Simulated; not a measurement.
# Ba16O16, PBEsol +U: a self-consistent calculation at fixed positions

Program: an electronic-structure code (development build), plane waves with its own PAW datasets. The cell is a crystal's, with a point defect. It was generated, and needn't be a real material.

## Input

Lengths are in Å, energies in eV and positions fractional. Keys for the starting density, mixing and convergence are left out.

```yaml
crystal:
  lattice:
    - [-5.51097433, 5.51097433, 5.51097433]
    - [5.51097433, -5.51097433, 5.51097433]
    - [5.51097433, 5.51097433, -5.51097433]
  atoms:
    - { symbol: Ba, position: [0.991874139, 0.991874139, 0.0] }
    - { symbol: Ba, position: [0.991874139, 0.25, 0.741874139] }
    - { symbol: Ba, position: [0.0, 0.5, 0.5] }
    - { symbol: Ba, position: [0.0, 0.75, 0.25] }
    - { symbol: Ba, position: [0.25, 0.991874139, 0.741874139] }
    - { symbol: Ba, position: [0.25, 0.25, 0.5] }
    - { symbol: Ba, position: [0.25, 0.508125861, 0.258125861] }
    - { symbol: Ba, position: [0.25, 0.75, 0.0] }
    - { symbol: Ba, position: [0.5, 0.0, 0.5] }
    - { symbol: Ba, position: [0.508125861, 0.25, 0.258125861] }
    - { symbol: Ba, position: [0.508125861, 0.508125861, 0.0] }
    - { symbol: Ba, position: [0.5, 0.75, 0.75] }
    - { symbol: Ba, position: [0.75, 0.0, 0.25] }
    - { symbol: Ba, position: [0.75, 0.25, 0.0] }
    - { symbol: Ba, position: [0.75, 0.5, 0.75] }
    - { symbol: Ba, position: [0.75, 0.75, 0.5] }
    - { symbol: O, position: [0.5, 0.5, 0.5] }
    - { symbol: O, position: [0.5, 0.75, 0.25] }
    - { symbol: O, position: [0.5, 0.0, 0.0] }
    - { symbol: O, position: [0.5, 0.25, 0.75] }
    - { symbol: O, position: [0.75, 0.5, 0.25] }
    - { symbol: O, position: [0.75, 0.75, 0.0] }
    - { symbol: O, position: [0.75, 0.0, 0.75] }
    - { symbol: O, position: [0.75, 0.25, 0.5] }
    - { symbol: O, position: [0.0, 0.5, 0.0] }
    - { symbol: O, position: [0.0, 0.75, 0.75] }
    - { symbol: O, position: [0.0, 0.0, 0.5] }
    - { symbol: O, position: [0.0, 0.25, 0.25] }
    - { symbol: O, position: [0.25, 0.5, 0.75] }
    - { symbol: O, position: [0.25, 0.75, 0.5] }
    - { symbol: O, position: [0.25, 0.0, 0.25] }
    - { symbol: O, position: [0.25, 0.25, 0.0] }
kpoints:
  mp_grid: { grid: [3, 3, 3], shift: [0.5, 0.5, 0.5] }
magnetization:
  spin_polarized: true
  initial_magnetization: 1.0
scf:
  occupations: { method: fermi_dirac }
hamiltonian:
  pseudopotentials: { kind: paw }
  xc: pbesol
  hubbard:
    projectors: all-electron-ortho-atomic
    sites: [{ species: O, l: p, u_eff: 8.06 }]
basis:
  ecutwfc: 420
total_charge: 1
```

## Result

- Free energy: -102795.6743 eV per cell, -3212.3648 eV per atom (its zero depends on the PAW datasets)
- Energy extrapolated to zero smearing: -102795.6743 eV per cell
- Valence electrons: 255
- k-points at the start of the run: 14 (the crystal's symmetry wasn't imposed)
- Spin: collinear

Electrons near each atom are the smooth valence density's integral over a sphere (radii in Å: Ba 1.40, O 0.95). The spheres may overlap, only waves up to 11 Å⁻¹ are summed, and the values aren't ionic charges. The spin moments are the program's own, from other spheres that don't overlap.

| Atom | Electrons | Spin moment, μB |
|---|---|---|
| Ba 1 | 7.38 | 0.00 |
| Ba 2 | 7.38 | 0.01 |
| Ba 3 | 7.38 | 0.00 |
| Ba 4 | 7.38 | 0.00 |
| Ba 5 | 7.38 | 0.01 |
| Ba 6 | 7.38 | 0.00 |
| Ba 7 | 7.38 | 0.01 |
| Ba 8 | 7.38 | 0.00 |
| Ba 9 | 7.38 | 0.00 |
| Ba 10 | 7.38 | 0.01 |
| Ba 11 | 7.38 | 0.00 |
| Ba 12 | 7.38 | 0.00 |
| Ba 13 | 7.38 | 0.00 |
| Ba 14 | 7.38 | 0.00 |
| Ba 15 | 7.38 | 0.00 |
| Ba 16 | 7.38 | 0.00 |
| O 17 | 5.67 | 0.00 |
| O 18 | 5.68 | 0.00 |
| O 19 | 5.68 | 0.00 |
| O 20 | 5.68 | 0.00 |
| O 21 | 5.68 | 0.00 |
| O 22 | 5.69 | 0.00 |
| O 23 | 5.68 | 0.00 |
| O 24 | 5.69 | 0.01 |
| O 25 | 5.68 | 0.00 |
| O 26 | 5.68 | 0.00 |
| O 27 | 5.67 | 0.00 |
| O 28 | 5.68 | 0.00 |
| O 29 | 5.68 | 0.00 |
| O 30 | 5.69 | 0.01 |
| O 31 | 5.68 | 0.00 |
| O 32 | 5.43 | 0.92 |

Long-wave Fourier components of the smooth valence density, as its integral over the cell times exp(-iG·r), in electrons:

| h k l | d, Å | Re | Im |
|---|---|---|---|
| 0 0 1 | 7.794 | -1.94 | 0.00 |
| 0 1 0 | 7.794 | 0.00 | 1.95 |
| 0 1 -1 | 7.794 | 0.00 | 1.95 |
| 1 0 0 | 7.794 | 0.00 | 1.95 |
| 1 0 -1 | 7.794 | 0.00 | 1.95 |
| 1 -1 0 | 7.794 | -1.91 | 0.00 |
| 1 1 -1 | 5.511 | 0.46 | 0.00 |
| 1 -1 1 | 5.511 | -0.39 | 0.00 |
| 1 -1 -1 | 5.511 | -0.39 | 0.00 |
| 2 -1 0 | 4.500 | 0.00 | 1.40 |
| 2 -1 -1 | 4.500 | 0.00 | 1.40 |
| 0 1 1 | 4.500 | 0.00 | 1.49 |
| 0 1 -2 | 4.500 | 0.00 | 1.49 |
| 0 2 -1 | 4.500 | 1.45 | 0.00 |

This state isn't known to be the ground state.
